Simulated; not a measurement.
# La3Ir9B6, PBE: a self-consistent calculation at fixed positions

Program: an electronic-structure code (development build), plane waves with its own PAW datasets. The cell is a slab in vacuum. It was generated, and needn't be a real material.

## Input

Lengths are in Å, energies in eV and positions fractional. Keys for the starting density, mixing and convergence are left out.

```yaml
crystal:
  lattice:
    - [3.136256, 0.0, 0.0]
    - [-0.000826, -5.579218, 0.0]
    - [0.0, 0.0, 21.905149]
  atoms:
    - { symbol: La, position: [0.009704, 0.706819, 0.132988] }
    - { symbol: La, position: [0.985549, 0.194905, 0.347231] }
    - { symbol: La, position: [0.968305, 0.687159, 0.56626] }
    - { symbol: Ir, position: [0.520203, 0.204645, 0.121052] }
    - { symbol: Ir, position: [0.502043, 0.729958, 0.354424] }
    - { symbol: Ir, position: [0.472052, 0.207285, 0.568132] }
    - { symbol: Ir, position: [0.443129, 0.469788, 0.010615] }
    - { symbol: Ir, position: [0.4643, 0.915608, 0.242378] }
    - { symbol: Ir, position: [0.519113, 0.451171, 0.452607] }
    - { symbol: Ir, position: [0.563929, 0.958185, 0.022165] }
    - { symbol: Ir, position: [0.55379, 0.426245, 0.235331] }
    - { symbol: Ir, position: [0.469293, 0.959727, 0.452136] }
    - { symbol: B, position: [0.969014, 0.227114, 0.055643] }
    - { symbol: B, position: [0.992099, 0.740022, 0.280119] }
    - { symbol: B, position: [0.029958, 0.217247, 0.496678] }
    - { symbol: B, position: [0.99805, 0.220508, 0.207072] }
    - { symbol: B, position: [0.023841, 0.701187, 0.419558] }
    - { symbol: B, position: [0.991421, 0.216723, 0.64669] }
kpoints:
  mp_grid: { grid: [6, 3, 1], shift: [0.0, 0.5, 0.0] }
magnetization:
  spin_polarized: false
scf:
  occupations: { method: fermi_dirac }
  lower_state_search: "off"
hamiltonian:
  pseudopotentials: { kind: paw }
  xc: pbe
basis:
  ecutwfc: 420
```

## Result

- Free energy: -127104.6828 eV per cell, -7061.3713 eV per atom (its zero depends on the PAW datasets)
- Energy extrapolated to zero smearing: -127104.5022 eV per cell
- Valence electrons: 204
- k-points at the start of the run: 10
- Spin: not polarised

Electrons near each atom are the smooth valence density's integral over a sphere (radii in Å: La 1.40, Ir 1.40, B 1.15). The spheres may overlap, only waves up to 11 Å⁻¹ are summed, and the values aren't ionic charges.

| Atom | Electrons |
|---|---|
| La 1 | 8.36 |
| La 2 | 8.44 |
| La 3 | 8.32 |
| Ir 4 | 16.24 |
| Ir 5 | 16.50 |
| Ir 6 | 16.08 |
| Ir 7 | 15.74 |
| Ir 8 | 16.41 |
| Ir 9 | 16.28 |
| Ir 10 | 15.90 |
| Ir 11 | 16.34 |
| Ir 12 | 16.29 |
| B 13 | 3.21 |
| B 14 | 3.28 |
| B 15 | 3.06 |
| B 16 | 3.19 |
| B 17 | 3.32 |
| B 18 | 2.24 |

Long-wave Fourier components of the smooth valence density, as its integral over the cell times exp(-iG·r), in electrons:

| h k l | d, Å | Re | Im |
|---|---|---|---|
| 0 0 1 | 21.905 | -22.8 | -83.2 |
| 0 0 2 | 10.953 | 36.8 | -16.0 |
| 0 0 3 | 7.302 | 2.37 | -5.49 |
| 0 1 0 | 5.579 | 4.03 | -9.63 |
| 0 0 4 | 5.476 | 23.3 | -9.20 |
| 0 1 1 | 5.407 | 6.92 | -5.25 |
| 0 1 -1 | 5.407 | -7.82 | -1.43 |
| 0 1 2 | 4.971 | -24.5 | -13.5 |
| 0 1 -2 | 4.971 | 25.0 | -5.69 |
| 0 1 3 | 4.433 | 3.96 | 10.9 |
| 0 1 -3 | 4.433 | -4.06 | 16.9 |
| 0 0 5 | 4.381 | 26.9 | -20.2 |
| 0 1 4 | 3.908 | -6.52 | -5.71 |
| 0 1 -4 | 3.908 | -0.40 | 8.56 |

This state isn't known to be the ground state.
